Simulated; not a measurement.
# NiV2Se6As, a composed functional: a self-consistent calculation at fixed positions

Program: an electronic-structure code (development build), plane waves with its own PAW datasets. The cell is a stack of two films. It was generated, and needn't be a real material.

## Input

Lengths are in Å, energies in eV and positions fractional. Keys for the starting density, mixing and convergence are left out.

```yaml
crystal:
  lattice:
    - [6.581895, -0.150323, -0.055894]
    - [1.714459, 6.510061, 0.113556]
    - [-0.042462, 0.096688, 5.054676]
  atoms:
    - { symbol: Ni, position: [0.418099, 0.143812, 0.131785], spin: 2.0 }
    - { symbol: V, position: [0.543276, 0.720915, 0.499624], spin: 2.0 }
    - { symbol: V, position: [0.957061, 0.766679, 0.402699], spin: 2.0 }
    - { symbol: Se, position: [0.286307, 0.539977, 0.365597] }
    - { symbol: Se, position: [0.17788, 0.990364, 0.440469] }
    - { symbol: Se, position: [0.812431, 0.475968, 0.331718] }
    - { symbol: Se, position: [0.694311, 0.025698, 0.463201] }
    - { symbol: Se, position: [0.041624, 0.728613, 0.842962] }
    - { symbol: As, position: [0.400436, 0.493203, 0.76112] }
    - { symbol: Se, position: [0.193419, 0.261825, 0.792758] }
kpoints:
  mp_grid: { grid: [3, 3, 4], shift: [0.0, 0.0, 0.0] }
magnetization:
  spin_polarized: true
scf:
  occupations: { method: fermi_dirac }
hamiltonian:
  pseudopotentials: { kind: paw }
  xc: { exchange: r2scan, correlation: pbe }
basis:
  ecutwfc: 500
```

## Result

- Free energy: -49406.7302 eV per cell, -4940.6730 eV per atom (its zero depends on the PAW datasets)
- Energy extrapolated to zero smearing: -49406.6289 eV per cell
- Valence electrons: 155
- k-points at the start of the run: 19
- Spin: collinear
- Total spin moment of the cell: about 2.5 μB

Electrons near each atom are the smooth valence density's integral over a sphere (radii in Å: Ni 1.38, V 1.40, Se 1.40, As 1.40). The spheres may overlap, only waves up to 11 Å⁻¹ are summed, and the values aren't ionic charges. The spin moments are the program's own, from other spheres that don't overlap.

| Atom | Electrons | Spin moment, μB |
|---|---|---|
| Ni 1 | 17.39 | -0.97 |
| V 2 | 12.38 | 1.75 |
| V 3 | 12.85 | 1.23 |
| Se 4 | 15.61 | -0.04 |
| Se 5 | 15.20 | -0.10 |
| Se 6 | 15.16 | -0.14 |
| Se 7 | 15.35 | -0.05 |
| Se 8 | 15.17 | -0.05 |
| As 9 | 14.56 | 0.04 |
| Se 10 | 15.19 | 0.02 |

Long-wave Fourier components of the smooth valence density, as its integral over the cell times exp(-iG·r), in electrons:

| h k l | d, Å | Re | Im |
|---|---|---|---|
| 0 1 0 | 6.544 | -6.65 | 9.05 |
| 1 0 0 | 6.402 | -2.69 | -27.3 |
| 1 1 0 | 5.225 | -12.0 | 24.1 |
| 0 0 1 | 5.051 | -38.8 | -11.2 |
| 1 -1 0 | 4.121 | 13.9 | -14.4 |
| 0 1 1 | 4.075 | -4.84 | -31.3 |
| 1 0 -1 | 4.016 | -17.9 | -20.1 |
| 0 1 -1 | 3.926 | -3.83 | -13.3 |
| 1 0 1 | 3.917 | 15.0 | -7.58 |
| 1 1 1 | 3.649 | -22.1 | 14.9 |
| 1 1 -1 | 3.615 | -6.58 | 2.09 |
| 0 2 0 | 3.272 | 11.4 | -19.9 |
| 1 -1 -1 | 3.259 | 15.4 | -37.0 |
| 1 2 0 | 3.235 | -26.3 | 23.0 |

This state isn't known to be the ground state.
